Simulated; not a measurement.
# ZrCs2Cl6, r2SCAN: a self-consistent calculation at fixed positions

Program: an electronic-structure code (development build), plane waves with its own PAW datasets. The cell is a known structure type with other elements put in, then strained and with its atoms displaced. It was generated, and needn't be a real material.

## Input

Lengths are in Å, energies in eV and positions fractional. Keys for the starting density, mixing and convergence are left out.

```yaml
crystal:
  lattice:
    - [0.251801, 5.352364, 5.074023]
    - [5.577305, 0.06478, 5.261043]
    - [5.429878, 5.391957, 0.212208]
  atoms:
    - { symbol: Zr, position: [0.985888, 0.973136, 0.039678] }
    - { symbol: Cs, position: [0.244049, 0.248892, 0.260819] }
    - { symbol: Cs, position: [0.724827, 0.739618, 0.780887] }
    - { symbol: Cl, position: [0.755638, 0.235252, 0.236833] }
    - { symbol: Cl, position: [0.221068, 0.748686, 0.235668] }
    - { symbol: Cl, position: [0.254649, 0.743105, 0.743286] }
    - { symbol: Cl, position: [0.765233, 0.218109, 0.75135] }
    - { symbol: Cl, position: [0.267055, 0.229315, 0.739913] }
    - { symbol: Cl, position: [0.738374, 0.740406, 0.267893] }
kpoints:
  mp_grid: { grid: [3, 3, 3], shift: [0.5, 0.0, 0.5] }
magnetization:
  spin_polarized: false
scf:
  occupations: { method: fermi_dirac }
  lower_state_search: "off"
hamiltonian:
  pseudopotentials: { kind: paw }
  xc: r2scan
basis:
  ecutwfc: 500
```

## Result

- Free energy: -22087.9723 eV per cell, -2454.2191 eV per atom (its zero depends on the PAW datasets)
- Energy extrapolated to zero smearing: -22087.9723 eV per cell
- Valence electrons: 72
- k-points at the start of the run: 14
- Spin: not polarised

Electrons near each atom are the smooth valence density's integral over a sphere (radii in Å: Zr 1.40, Cs 1.40, Cl 1.28). The spheres may overlap, only waves up to 11 Å⁻¹ are summed, and the values aren't ionic charges.

| Atom | Electrons |
|---|---|
| Zr 1 | 9.79 |
| Cs 2 | 6.68 |
| Cs 3 | 6.68 |
| Cl 4 | 6.23 |
| Cl 5 | 6.30 |
| Cl 6 | 6.19 |
| Cl 7 | 6.20 |
| Cl 8 | 6.19 |
| Cl 9 | 6.24 |

Long-wave Fourier components of the smooth valence density, as the integral over the cell of the density times exp(-iG·r), in electrons:

| h k l | d, Å | Re | Im |
|---|---|---|---|
| 1 1 1 | 6.269 | 11.9 | 0.51 |
| 0 1 0 | 6.172 | 10.9 | 1.64 |
| 0 0 1 | 5.934 | 9.70 | -2.02 |
| 1 0 0 | 5.879 | 9.15 | 0.77 |
| 0 1 1 | 5.365 | 8.12 | 1.39 |
| 1 0 1 | 5.339 | 8.44 | -2.12 |
| 1 1 0 | 5.051 | 7.92 | 1.86 |
| 1 2 1 | 3.826 | 6.46 | 1.37 |
| 1 1 2 | 3.821 | 6.84 | -6.21 |
| 1 -1 0 | 3.748 | 6.72 | 0.39 |
| 2 1 1 | 3.676 | 6.78 | -0.22 |
| 0 1 -1 | 3.662 | 5.80 | 2.71 |
| 1 0 -1 | 3.545 | 5.55 | 4.89 |
| 1 2 2 | 3.307 | 7.26 | -0.40 |

This state isn't known to be the ground state.
